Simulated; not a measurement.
# S6B2Tl2, PBE with spin-orbit coupling: a self-consistent calculation at fixed positions

Program: an electronic-structure code (development build), plane waves with its own PAW datasets. The cell is a known structure type with other elements put in, at an estimated volume. It was generated, and needn't be a real material.

## Input

Lengths are in Å, energies in eV and positions fractional. Keys for the starting density, mixing and convergence are left out.

```yaml
crystal:
  lattice:
    - [-2.745699, 0.0, 6.201875]
    - [5.948174, 0.0, 0.0]
    - [1.601238, 5.840424, 3.100938]
  atoms:
    - { symbol: S, position: [0.07831, 0.09689, 0.86722] }
    - { symbol: S, position: [0.94553, 0.46411, 0.13278] }
    - { symbol: B, position: [0.7241, 0.8051, 0.0478] }
    - { symbol: B, position: [0.7719, 0.3529, 0.9522] }
    - { symbol: S, position: [0.51661, 0.96001, 0.10538] }
    - { symbol: S, position: [0.62199, 0.56539, 0.89462] }
    - { symbol: S, position: [0.69343, 0.57983, 0.33474] }
    - { symbol: S, position: [0.02817, 0.41457, 0.66526] }
    - { symbol: Tl, position: [0.11348, 0.0855, 0.35108] }
    - { symbol: Tl, position: [0.46456, 0.93658, 0.64892] }
kpoints:
  mp_grid: { grid: [4, 4, 3], shift: [0.0, 0.5, 0.0] }
magnetization:
  noncollinear: true
  spin_orbit: true
scf:
  occupations: { method: fermi_dirac }
hamiltonian:
  pseudopotentials: { kind: paw_fr }
  xc: pbe
basis:
  ecutwfc: 420
```

## Result

- Free energy: -28687.0545 eV per cell, -2868.7055 eV per atom (its zero depends on the PAW datasets)
- Energy extrapolated to zero smearing: -28687.0541 eV per cell
- Valence electrons: 68
- k-points at the start of the run: 24
- Spin: spinor wavefunctions, with every site's spin moment under 0.01 μB

Electrons near each atom are the smooth valence density's integral over a sphere (radii in Å: S 1.32, B 1.15, Tl 1.40). The spheres may overlap, only waves up to 11 Å⁻¹ are summed, and the values aren't ionic charges.

| Atom | Electrons |
|---|---|
| S 1 | 5.28 |
| S 2 | 5.28 |
| B 3 | 3.00 |
| B 4 | 3.00 |
| S 5 | 5.45 |
| S 6 | 5.45 |
| S 7 | 5.29 |
| S 8 | 5.29 |
| Tl 9 | 11.14 |
| Tl 10 | 11.14 |

Long-wave Fourier components of the smooth valence density, as the integral over the cell of the density times exp(-iG·r), in electrons:

| h k l | d, Å | Re | Im |
|---|---|---|---|
| 0 0 1 | 5.840 | 1.06 | 0.00 |
| 1 0 0 | 5.478 | 1.02 | 2.06 |
| 1 0 1 | 5.478 | 1.03 | 2.06 |
| 0 1 0 | 4.931 | 9.16 | -1.67 |
| 0 1 1 | 4.931 | -9.17 | 1.67 |
| 1 -1 1 | 3.919 | -5.04 | -9.80 |
| 1 -1 -1 | 3.919 | 5.04 | 9.80 |
| 1 0 2 | 3.298 | -1.38 | 13.7 |
| 1 0 -1 | 3.298 | -1.38 | 13.7 |
| 2 -1 0 | 3.209 | 12.3 | -1.59 |
| 2 -1 1 | 3.209 | -12.3 | 1.59 |
| 0 1 2 | 3.166 | 3.99 | -0.35 |
| 0 1 -1 | 3.166 | -3.99 | 0.35 |
| 2 0 1 | 3.101 | -7.36 | 6.85 |

This state isn't known to be the ground state.
